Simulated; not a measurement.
# Ca8F16, r2SCAN: a self-consistent calculation at fixed positions

Program: an electronic-structure code (development build), plane waves with its own PAW datasets. The cell is disordered. It was generated, and needn't be a real material.

## Input

Lengths are in Å, energies in eV and positions fractional. Keys for the starting density, mixing and convergence are left out.

```yaml
crystal:
  lattice:
    - [6.954057, 0.42125, -0.118374]
    - [-0.109419, 7.12475, 0.57352]
    - [-1.027019, 0.516682, 7.424883]
  atoms:
    - { symbol: Ca, position: [0.490752, 0.399626, 0.601062] }
    - { symbol: Ca, position: [0.833726, 0.93207, 0.785974] }
    - { symbol: Ca, position: [0.967502, 0.373453, 0.733669] }
    - { symbol: Ca, position: [0.348247, 0.527189, 0.974101] }
    - { symbol: Ca, position: [0.35997, 0.918942, 0.650933] }
    - { symbol: Ca, position: [0.750049, 0.728281, 0.421233] }
    - { symbol: Ca, position: [0.513773, 0.144611, 0.271749] }
    - { symbol: Ca, position: [0.103875, 0.932026, 0.193595] }
    - { symbol: F, position: [0.79765, 0.775987, 0.097862] }
    - { symbol: F, position: [0.305097, 0.208133, 0.803529] }
    - { symbol: F, position: [0.723624, 0.533075, 0.900014] }
    - { symbol: F, position: [0.871342, 0.539954, 0.116109] }
    - { symbol: F, position: [0.579109, 0.785175, 0.957357] }
    - { symbol: F, position: [0.271296, 0.679513, 0.44145] }
    - { symbol: F, position: [0.901353, 0.417442, 0.367838] }
    - { symbol: F, position: [0.060458, 0.595857, 0.338655] }
    - { symbol: F, position: [0.072005, 0.116306, 0.457155] }
    - { symbol: F, position: [0.157991, 0.048755, 0.875673] }
    - { symbol: F, position: [0.088086, 0.327903, 0.09563] }
    - { symbol: F, position: [0.864188, 0.188754, 0.235499] }
    - { symbol: F, position: [0.18007, 0.290708, 0.326986] }
    - { symbol: F, position: [0.094278, 0.701321, 0.719424] }
    - { symbol: F, position: [0.574057, 0.138986, 0.947807] }
    - { symbol: F, position: [0.714313, 0.362149, 0.087472] }
kpoints:
  mp_grid: { grid: [3, 3, 3], shift: [0.5, 0.0, 0.5] }
magnetization:
  spin_polarized: false
scf:
  occupations: { method: fermi_dirac }
  lower_state_search: "off"
hamiltonian:
  pseudopotentials: { kind: paw }
  xc: r2scan
basis:
  ecutwfc: 500
```

## Result

- Free energy: -27518.5959 eV per cell, -1146.6082 eV per atom (its zero depends on the PAW datasets)
- Energy extrapolated to zero smearing: -27518.4052 eV per cell
- Valence electrons: 192
- k-points at the start of the run: 14
- Spin: not polarised

Electrons near each atom are the smooth valence density's integral over a sphere (radii in Å: Ca 1.40, F 0.96). The spheres may overlap, only waves up to 11 Å⁻¹ are summed, and the values aren't ionic charges.

| Atom | Electrons |
|---|---|
| Ca 1 | 8.36 |
| Ca 2 | 8.34 |
| Ca 3 | 8.30 |
| Ca 4 | 8.27 |
| Ca 5 | 8.36 |
| Ca 6 | 8.36 |
| Ca 7 | 8.37 |
| Ca 8 | 8.33 |
| F 9 | 6.74 |
| F 10 | 6.78 |
| F 11 | 6.68 |
| F 12 | 6.64 |
| F 13 | 6.74 |
| F 14 | 6.70 |
| F 15 | 6.65 |
| F 16 | 6.69 |
| F 17 | 6.68 |
| F 18 | 6.77 |
| F 19 | 6.69 |
| F 20 | 6.66 |
| F 21 | 6.68 |
| F 22 | 6.71 |
| F 23 | 6.69 |
| F 24 | 6.66 |

Long-wave Fourier components of the smooth valence density, as its integral over the cell times exp(-iG·r), in electrons:

| h k l | d, Å | Re | Im |
|---|---|---|---|
| 0 0 1 | 7.336 | 14.3 | -7.86 |
| 0 1 0 | 7.052 | -9.96 | -9.77 |
| 1 0 0 | 6.874 | 21.0 | 1.58 |
| 0 1 1 | 5.541 | -8.78 | 4.02 |
| 1 0 -1 | 5.464 | -18.6 | 36.5 |
| 1 1 0 | 5.097 | -16.1 | -11.6 |
| 1 -1 0 | 4.764 | 1.48 | -10.6 |
| 0 1 -1 | 4.724 | 7.86 | -12.5 |
| 1 0 1 | 4.663 | 3.43 | -0.01 |
| 1 -1 -1 | 4.460 | 5.21 | -11.6 |
| 1 1 -1 | 4.191 | -3.86 | -6.33 |
| 1 1 1 | 4.181 | -6.56 | 2.30 |
| 0 0 2 | 3.668 | -6.86 | 14.2 |
| 1 -1 1 | 3.651 | 11.0 | 5.71 |

This state isn't known to be the ground state.
